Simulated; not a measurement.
# C6N2Br2, r2SCAN: a self-consistent calculation at fixed positions

Program: an electronic-structure code (development build), plane waves with its own PAW datasets. The cell is strained, with displaced atoms. It was generated, and needn't be a real material.

## Input

Lengths are in Å, energies in eV and positions fractional. Keys for the starting density, mixing and convergence are left out.

```yaml
crystal:
  lattice:
    - [5.115934, 0.021464, -0.015779]
    - [0.026007, 6.244602, -0.01874]
    - [-0.641563, -0.021349, 6.169135]
  atoms:
    - { symbol: C, position: [0.031908, 0.247594, 0.73982] }
    - { symbol: C, position: [0.967241, 0.748658, 0.257453] }
    - { symbol: C, position: [0.883235, 0.248551, 0.881321] }
    - { symbol: C, position: [0.105097, 0.748877, 0.120416] }
    - { symbol: C, position: [0.727494, 0.250619, 0.043596] }
    - { symbol: C, position: [0.281486, 0.747419, 0.963091] }
    - { symbol: "N", position: [0.577902, 0.251963, 0.171989] }
    - { symbol: "N", position: [0.423487, 0.747003, 0.826976] }
    - { symbol: Br, position: [0.247898, 0.248958, 0.52832] }
    - { symbol: Br, position: [0.752979, 0.754358, 0.473529] }
kpoints:
  mp_grid: { grid: [4, 3, 3], shift: [0.0, 0.0, 0.5] }
magnetization:
  spin_polarized: false
scf:
  occupations: { method: fermi_dirac, width: 0.0132 }
  lower_state_search: "off"
hamiltonian:
  pseudopotentials: { kind: paw }
  xc: r2scan
basis:
  ecutwfc: 500
```

## Result

- Free energy: -7857.1866 eV per cell, -785.7187 eV per atom (its zero depends on the PAW datasets)
- Energy extrapolated to zero smearing: -7857.1866 eV per cell
- Valence electrons: 48
- k-points at the start of the run: 19
- Spin: not polarised

Electrons near each atom are the smooth valence density's integral over a sphere (radii in Å: C 1.06, N 1.02, Br 1.40). The spheres may overlap, only waves up to 11 Å⁻¹ are summed, and the values aren't ionic charges.

| Atom | Electrons |
|---|---|
| C 1 | 4.37 |
| C 2 | 4.53 |
| C 3 | 4.74 |
| C 4 | 4.82 |
| C 5 | 5.03 |
| C 6 | 4.90 |
| N 7 | 5.25 |
| N 8 | 5.23 |
| Br 9 | 6.22 |
| Br 10 | 6.21 |

Long-wave Fourier components of the smooth valence density, as the integral over the cell of the density times exp(-iG·r), in electrons:

| h k l | d, Å | Re | Im |
|---|---|---|---|
| 0 0 1 | 6.167 | 4.59 | -0.10 |
| 1 0 0 | 5.087 | 2.67 | 0.29 |
| 0 1 -1 | 4.401 | -3.17 | -0.05 |
| 0 1 1 | 4.375 | 2.62 | 0.06 |
| 1 0 -1 | 4.147 | -6.18 | 0.33 |
| 1 1 0 | 3.959 | 3.77 | 0.16 |
| 1 -1 0 | 3.929 | -3.49 | 0.13 |
| 1 0 1 | 3.734 | 3.06 | -0.01 |
| 1 1 -1 | 3.471 | 1.87 | -0.08 |
| 1 -1 -1 | 3.438 | -1.64 | -0.16 |
| 1 1 1 | 3.208 | 27.4 | 0.01 |
| 1 -1 1 | 3.202 | -27.3 | 0.16 |
| 0 2 0 | 3.122 | -26.8 | -0.17 |
| 0 0 2 | 3.083 | 1.13 | -0.34 |

This state isn't known to be the ground state.
